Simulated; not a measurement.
# O8W2NiLi2, PBE: a self-consistent calculation at fixed positions

Program: an electronic-structure code (development build), plane waves with its own PAW datasets. The cell is a known structure type with other elements put in, at an estimated volume. It was generated, and needn't be a real material. It carries a charge of -1 e.

## Input

Lengths are in Å, energies in eV and positions fractional. Keys for the starting density, mixing and convergence are left out.

```yaml
crystal:
  lattice:
    - [4.942758, 0.0, 0.0]
    - [2.22143, 4.998814, 0.0]
    - [0.409769, 1.935118, 5.515729]
  atoms:
    - { symbol: O, position: [0.2779, 0.2686, 0.089] }
    - { symbol: O, position: [0.7221, 0.7314, 0.911] }
    - { symbol: W, position: [0.2732, 0.9619, 0.3385] }
    - { symbol: W, position: [0.7268, 0.0381, 0.6615] }
    - { symbol: Ni, position: [0.5, 0.5, 0.0] }
    - { symbol: O, position: [0.8479, 0.2218, 0.3494] }
    - { symbol: O, position: [0.1521, 0.7782, 0.6506] }
    - { symbol: Li, position: [0.943, 0.573, 0.236] }
    - { symbol: Li, position: [0.057, 0.427, 0.764] }
    - { symbol: O, position: [0.2377, 0.7505, 0.181] }
    - { symbol: O, position: [0.7623, 0.2495, 0.819] }
    - { symbol: O, position: [0.664, 0.7878, 0.4381] }
    - { symbol: O, position: [0.336, 0.2122, 0.5619] }
kpoints:
  mp_grid: { grid: [4, 4, 3], shift: [0.5, 0.0, 0.5] }
magnetization:
  spin_polarized: false
scf:
  occupations: { method: cold, width: 0.0517 }
  lower_state_search: "off"
hamiltonian:
  pseudopotentials: { kind: paw }
  xc: pbe
total_charge: -1
basis:
  ecutwfc: 420
```

## Result

- Free energy: -31553.2526 eV per cell, -2427.1733 eV per atom (its zero depends on the PAW datasets)
- Energy extrapolated to zero smearing: -31553.2518 eV per cell
- Valence electrons: 101
- k-points at the start of the run: 24
- Spin: not polarised

Electrons near each atom are the smooth valence density's integral over a sphere (radii in Å: O 0.95, W 1.40, Ni 1.38, Li 1.40). The spheres may overlap, only waves up to 11 Å⁻¹ are summed, and the values aren't ionic charges.

| Atom | Electrons |
|---|---|
| O 1 | 5.83 |
| O 2 | 5.83 |
| W 3 | 13.93 |
| W 4 | 13.93 |
| Ni 5 | 18.01 |
| O 6 | 5.82 |
| O 7 | 5.82 |
| Li 8 | 3.50 |
| Li 9 | 3.50 |
| O 10 | 5.83 |
| O 11 | 5.83 |
| O 12 | 5.83 |
| O 13 | 5.83 |

Long-wave Fourier components of the smooth valence density, as the integral over the cell of the density times exp(-iG·r), in electrons:

| h k l | d, Å | Re | Im |
|---|---|---|---|
| 0 0 1 | 5.516 | 2.41 | 0.00 |
| 0 1 0 | 4.717 | 3.14 | 0.00 |
| 1 0 0 | 4.504 | -14.7 | 0.00 |
| 0 1 1 | 4.370 | -25.0 | 0.00 |
| 1 1 0 | 4.228 | 12.6 | 0.00 |
| 1 1 1 | 3.797 | -3.82 | 0.00 |
| 1 0 -1 | 3.623 | 4.49 | 0.00 |
| 1 0 1 | 3.368 | -28.7 | 0.00 |
| 0 1 -1 | 3.112 | -29.7 | 0.00 |
| 1 1 -1 | 3.039 | 26.2 | 0.00 |
| 0 1 2 | 2.822 | -16.9 | 0.00 |
| 0 0 2 | 2.758 | 5.24 | 0.00 |
| 1 -1 0 | 2.747 | 5.77 | 0.00 |
| 1 -1 -1 | 2.732 | 23.3 | 0.00 |

This state isn't known to be the ground state. Spin polarisation was switched off, and a magnetic state may lie much lower.
